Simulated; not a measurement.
# S4GaInRu, PBE: a self-consistent calculation at fixed positions

Program: an electronic-structure code (development build), plane waves with its own PAW datasets. The cell is a known structure type with other elements put in, at an estimated volume. It was generated, and needn't be a real material.

## Input

Lengths are in Å, energies in eV and positions fractional. Keys for the starting density, mixing and convergence are left out.

```yaml
crystal:
  lattice:
    - [3.826505, 0.0, 0.0]
    - [-1.913252, 3.313851, 0.0]
    - [0.0, 0.0, 12.437362]
  atoms:
    - { symbol: S, position: [0.0, 0.0, 0.342] }
    - { symbol: S, position: [0.3333, 0.6667, 0.102] }
    - { symbol: Ga, position: [0.3333, 0.6667, 0.286] }
    - { symbol: In, position: [0.3333, 0.6667, 0.804] }
    - { symbol: Ru, position: [0.0, 0.0, 0.537] }
    - { symbol: S, position: [0.6667, 0.3333, 0.923] }
    - { symbol: S, position: [0.3333, 0.6667, 0.611] }
kpoints:
  mp_grid: { grid: [5, 5, 2], shift: [0.0, 0.0, 0.0] }
magnetization:
  spin_polarized: false
scf:
  occupations: { method: methfessel_paxton, width: 0.016 }
  lower_state_search: "off"
hamiltonian:
  pseudopotentials: { kind: paw }
  xc: pbe
basis:
  ecutwfc: 420
```

## Result

- Free energy: -18867.7382 eV per cell, -2695.3912 eV per atom (its zero depends on the PAW datasets)
- Energy extrapolated to zero smearing: -18867.7380 eV per cell
- Valence electrons: 66
- k-points at the start of the run: 18
- Spin: not polarised

Electrons near each atom are the smooth valence density's integral over a sphere (radii in Å: S 1.32, Ga 1.40, In 1.40, Ru 1.40). The spheres may overlap, only waves up to 11 Å⁻¹ are summed, and the values aren't ionic charges.

| Atom | Electrons |
|---|---|
| S 1 | 5.49 |
| S 2 | 5.04 |
| Ga 3 | 12.27 |
| In 4 | 11.45 |
| Ru 5 | 15.07 |
| S 6 | 5.11 |
| S 7 | 5.49 |

Long-wave Fourier components of the smooth valence density, as its integral over the cell times exp(-iG·r), in electrons:

| h k l | d, Å | Re | Im |
|---|---|---|---|
| 0 0 1 | 12.437 | -11.5 | 1.13 |
| 0 0 2 | 6.219 | -3.35 | 4.56 |
| 0 0 3 | 4.146 | -6.10 | 13.8 |
| 1 0 0 | 3.314 | 0.23 | -17.8 |
| 0 1 0 | 3.314 | 0.23 | 17.8 |
| 1 -1 0 | 3.314 | 0.21 | 17.8 |
| 1 0 1 | 3.202 | -15.6 | 1.61 |
| 1 0 -1 | 3.202 | -10.6 | 1.69 |
| 0 1 1 | 3.202 | -10.6 | -1.69 |
| 0 1 -1 | 3.202 | -15.6 | -1.61 |
| 1 -1 1 | 3.202 | -10.6 | -1.69 |
| 1 -1 -1 | 3.202 | -15.6 | -1.60 |
| 0 0 4 | 3.109 | 5.29 | -24.6 |
| 0 1 2 | 2.925 | 11.6 | -17.0 |

This state isn't known to be the ground state.
